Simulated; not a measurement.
# Cu4S8Nd4, r2SCAN: a self-consistent calculation at fixed positions

Program: an electronic-structure code (development build), plane waves with its own PAW datasets. The cell is a known structure type with other elements put in, at an estimated volume. It was generated, and needn't be a real material.

## Input

Lengths are in Å, energies in eV and positions fractional. Keys for the starting density, mixing and convergence are left out.

```yaml
crystal:
  lattice:
    - [13.653851, 0.0, 0.0]
    - [0.0, 4.05569, 0.0]
    - [0.0, 0.0, 6.440245]
  atoms:
    - { symbol: Cu, position: [0.4456, 0.25, 0.3921] }
    - { symbol: Cu, position: [0.0544, 0.75, 0.8921] }
    - { symbol: Cu, position: [0.9456, 0.25, 0.1079] }
    - { symbol: Cu, position: [0.5544, 0.75, 0.6079] }
    - { symbol: S, position: [0.4611, 0.25, 0.7607] }
    - { symbol: S, position: [0.0389, 0.75, 0.2607] }
    - { symbol: S, position: [0.9611, 0.25, 0.7393] }
    - { symbol: S, position: [0.5389, 0.75, 0.2393] }
    - { symbol: S, position: [0.2917, 0.25, 0.2287] }
    - { symbol: S, position: [0.2083, 0.75, 0.7287] }
    - { symbol: S, position: [0.7917, 0.25, 0.2713] }
    - { symbol: S, position: [0.7083, 0.75, 0.7713] }
    - { symbol: Nd, position: [0.13466, 0.25, 0.49373] }
    - { symbol: Nd, position: [0.36534, 0.75, 0.99373] }
    - { symbol: Nd, position: [0.63466, 0.25, 0.00627] }
    - { symbol: Nd, position: [0.86534, 0.75, 0.50627] }
kpoints:
  mp_grid: { grid: [2, 5, 3], shift: [0.5, 0.0, 0.5] }
magnetization:
  spin_polarized: false
scf:
  occupations: { method: fermi_dirac }
  lower_state_search: standard
hamiltonian:
  pseudopotentials: { kind: paw }
  xc: r2scan
basis:
  ecutwfc: 500
```

## Result

- Free energy: -63165.5621 eV per cell, -3947.8476 eV per atom (its zero depends on the PAW datasets)
- Energy extrapolated to zero smearing: -63164.8424 eV per cell
- Valence electrons: 180
- k-points at the start of the run: 6
- Spin: not polarised

Electrons near each atom are the smooth valence density's integral over a sphere (radii in Å: Cu 1.40, S 1.32, Nd 1.40). The spheres may overlap, only waves up to 11 Å⁻¹ are summed, and the values aren't ionic charges.

| Atom | Electrons |
|---|---|
| Cu 1 | 18.41 |
| Cu 2 | 18.41 |
| Cu 3 | 18.41 |
| Cu 4 | 18.41 |
| S 5 | 5.44 |
| S 6 | 5.44 |
| S 7 | 5.44 |
| S 8 | 5.44 |
| S 9 | 5.47 |
| S 10 | 5.47 |
| S 11 | 5.47 |
| S 12 | 5.47 |
| Nd 13 | 11.52 |
| Nd 14 | 11.52 |
| Nd 15 | 11.52 |
| Nd 16 | 11.52 |

Long-wave Fourier components of the smooth valence density, as the integral over the cell of the density times exp(-iG·r), in electrons:

| h k l | d, Å | Re | Im |
|---|---|---|---|
| 2 0 0 | 6.827 | 50.0 | 0.00 |
| 1 0 1 | 5.825 | 20.4 | 0.00 |
| 1 0 -1 | 5.825 | 20.4 | 0.00 |
| 2 0 1 | 4.685 | 25.8 | 0.00 |
| 2 0 -1 | 4.685 | -25.8 | 0.00 |
| 3 0 1 | 3.717 | 53.0 | 0.00 |
| 3 0 -1 | 3.717 | 53.0 | 0.00 |
| 2 1 0 | 3.487 | 21.5 | 0.00 |
| 2 -1 0 | 3.487 | -21.5 | 0.00 |
| 0 1 1 | 3.432 | -39.7 | 0.00 |
| 0 1 -1 | 3.432 | 39.7 | 0.00 |
| 4 0 0 | 3.413 | -3.28 | 0.00 |
| 1 1 1 | 3.328 | 35.9 | 0.00 |
| 1 1 -1 | 3.328 | 35.9 | 0.00 |

This state isn't known to be the ground state. Spin polarisation was switched off, and a magnetic state may lie much lower.
